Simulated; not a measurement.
# SmS2Rb, r2SCAN: a self-consistent calculation at fixed positions

Program: an electronic-structure code (development build), plane waves with its own PAW datasets. The cell is a known structure type with other elements put in, at an estimated volume. It was generated, and needn't be a real material.

## Input

Lengths are in Å, energies in eV and positions fractional. Keys for the starting density, mixing and convergence are left out.

```yaml
crystal:
  lattice:
    - [2.10882263, 3.65258836, 0.0]
    - [-2.10882263, 3.65258836, 0.0]
    - [-2.10882263, 1.21752576, 7.67435655]
  atoms:
    - { symbol: Sm, position: [0.5, 0.0, 0.5] }
    - { symbol: S, position: [0.2327, 0.5346, 0.6981] }
    - { symbol: S, position: [0.7673, 0.4654, 0.3019] }
    - { symbol: Rb, position: [0.0, 0.0, 0.0] }
kpoints:
  mp_grid: { grid: [5, 5, 3], shift: [0.0, 0.5, 0.0] }
magnetization:
  spin_polarized: false
scf:
  occupations: { method: fermi_dirac, width: 0.0236 }
  lower_state_search: standard
hamiltonian:
  pseudopotentials: { kind: paw }
  xc: r2scan
basis:
  ecutwfc: 500
```

## Result

- Free energy: -13350.6633 eV per cell, -3337.6658 eV per atom (its zero depends on the PAW datasets)
- Energy extrapolated to zero smearing: -13350.6553 eV per cell
- Valence electrons: 37
- k-points at the start of the run: 24
- Spin: not polarised

Electrons near each atom are the smooth valence density's integral over a sphere (radii in Å: Sm 1.40, S 1.32, Rb 1.40). The spheres may overlap, only waves up to 11 Å⁻¹ are summed, and the values aren't ionic charges.

| Atom | Electrons |
|---|---|
| Sm 1 | 13.55 |
| S 2 | 5.34 |
| S 3 | 5.34 |
| Rb 4 | 7.48 |

Long-wave Fourier components of the smooth valence density, as its integral over the cell times exp(-iG·r), in electrons:

| h k l | d, Å | Re | Im |
|---|---|---|---|
| 0 0 1 | 7.674 | -9.91 | 0.00 |
| 0 0 2 | 3.837 | 9.87 | 0.00 |
| 1 1 0 | 3.607 | -4.11 | 0.00 |
| 0 1 1 | 3.607 | -4.11 | 0.00 |
| 1 0 0 | 3.607 | -4.11 | 0.00 |
| 1 1 1 | 3.482 | 8.14 | 0.00 |
| 0 1 0 | 3.482 | 8.14 | 0.00 |
| 1 0 -1 | 3.482 | 8.14 | 0.00 |
| 0 1 2 | 3.084 | 18.3 | 0.00 |
| 1 0 1 | 3.084 | 18.3 | 0.00 |
| 1 1 -1 | 3.084 | 18.3 | 0.00 |
| 0 1 -1 | 2.862 | -1.79 | 0.00 |
| 1 0 -2 | 2.862 | -1.79 | 0.00 |
| 1 1 2 | 2.862 | -1.79 | 0.00 |

This state isn't known to be the ground state.
